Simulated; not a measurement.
# As2MoCl6Na, a composed functional: a self-consistent calculation at fixed positions

Program: an electronic-structure code (development build), plane waves with its own PAW datasets. The cell is a known structure type with other elements put in, at an estimated volume. It was generated, and needn't be a real material.

## Input

Lengths are in Å, energies in eV and positions fractional. Keys for the starting density, mixing and convergence are left out.

```yaml
crystal:
  lattice:
    - [0.0, 4.90455277, 4.90455277]
    - [4.90455277, 0.0, 4.90455277]
    - [4.90455277, 4.90455277, 0.0]
  atoms:
    - { symbol: As, position: [0.75, 0.75, 0.75] }
    - { symbol: As, position: [0.25, 0.25, 0.25] }
    - { symbol: Mo, position: [0.5, 0.5, 0.5] }
    - { symbol: Cl, position: [0.26496, 0.73504, 0.73504] }
    - { symbol: Cl, position: [0.73504, 0.26496, 0.73504] }
    - { symbol: Cl, position: [0.73504, 0.26496, 0.26496] }
    - { symbol: Cl, position: [0.26496, 0.73504, 0.26496] }
    - { symbol: Cl, position: [0.73504, 0.73504, 0.26496] }
    - { symbol: Cl, position: [0.26496, 0.26496, 0.73504] }
    - { symbol: Na, position: [0.0, 0.0, 0.0] }
kpoints:
  mp_grid: { grid: [3, 3, 3], shift: [0.0, 0.0, 0.0] }
magnetization:
  spin_polarized: false
scf:
  occupations: { method: cold, width: 0.0113 }
  lower_state_search: "off"
hamiltonian:
  pseudopotentials: { kind: paw }
  xc: { exchange: r2scan, correlation: pbesol }
basis:
  ecutwfc: 500
```

## Result

- Free energy: -22727.5328 eV per cell, -2272.7533 eV per atom (its zero depends on the PAW datasets)
- Energy extrapolated to zero smearing: -22727.5332 eV per cell
- Valence electrons: 95
- k-points at the start of the run: 4
- Spin: not polarised

Electrons near each atom are the smooth valence density's integral over a sphere (radii in Å: As 1.40, Mo 1.40, Cl 1.28, Na 1.40). The spheres may overlap, only waves up to 11 Å⁻¹ are summed, and the values aren't ionic charges.

| Atom | Electrons |
|---|---|
| As 1 | 13.36 |
| As 2 | 13.36 |
| Mo 3 | 12.87 |
| Cl 4 | 6.28 |
| Cl 5 | 6.28 |
| Cl 6 | 6.28 |
| Cl 7 | 6.28 |
| Cl 8 | 6.28 |
| Cl 9 | 6.28 |
| Na 10 | 8.40 |

Long-wave Fourier components of the smooth valence density, as its integral over the cell times exp(-iG·r), in electrons:

| h k l | d, Å | Re | Im |
|---|---|---|---|
| 0 0 1 | 5.663 | -6.72 | 0.00 |
| 0 1 0 | 5.663 | -6.72 | 0.00 |
| 1 0 0 | 5.663 | -6.72 | 0.00 |
| 1 1 1 | 5.663 | -6.72 | 0.00 |
| 0 1 1 | 4.905 | 4.39 | 0.00 |
| 1 0 1 | 4.905 | 4.39 | 0.00 |
| 1 1 0 | 4.905 | 4.39 | 0.00 |
| 0 1 -1 | 3.468 | 29.1 | 0.00 |
| 1 0 -1 | 3.468 | 29.1 | 0.00 |
| 1 1 2 | 3.468 | 29.1 | 0.00 |
| 1 2 1 | 3.468 | 29.1 | 0.00 |
| 1 -1 0 | 3.468 | 29.1 | 0.00 |
| 2 1 1 | 3.468 | 29.1 | 0.00 |
| 0 1 2 | 2.958 | -0.26 | 0.00 |

This state isn't known to be the ground state.
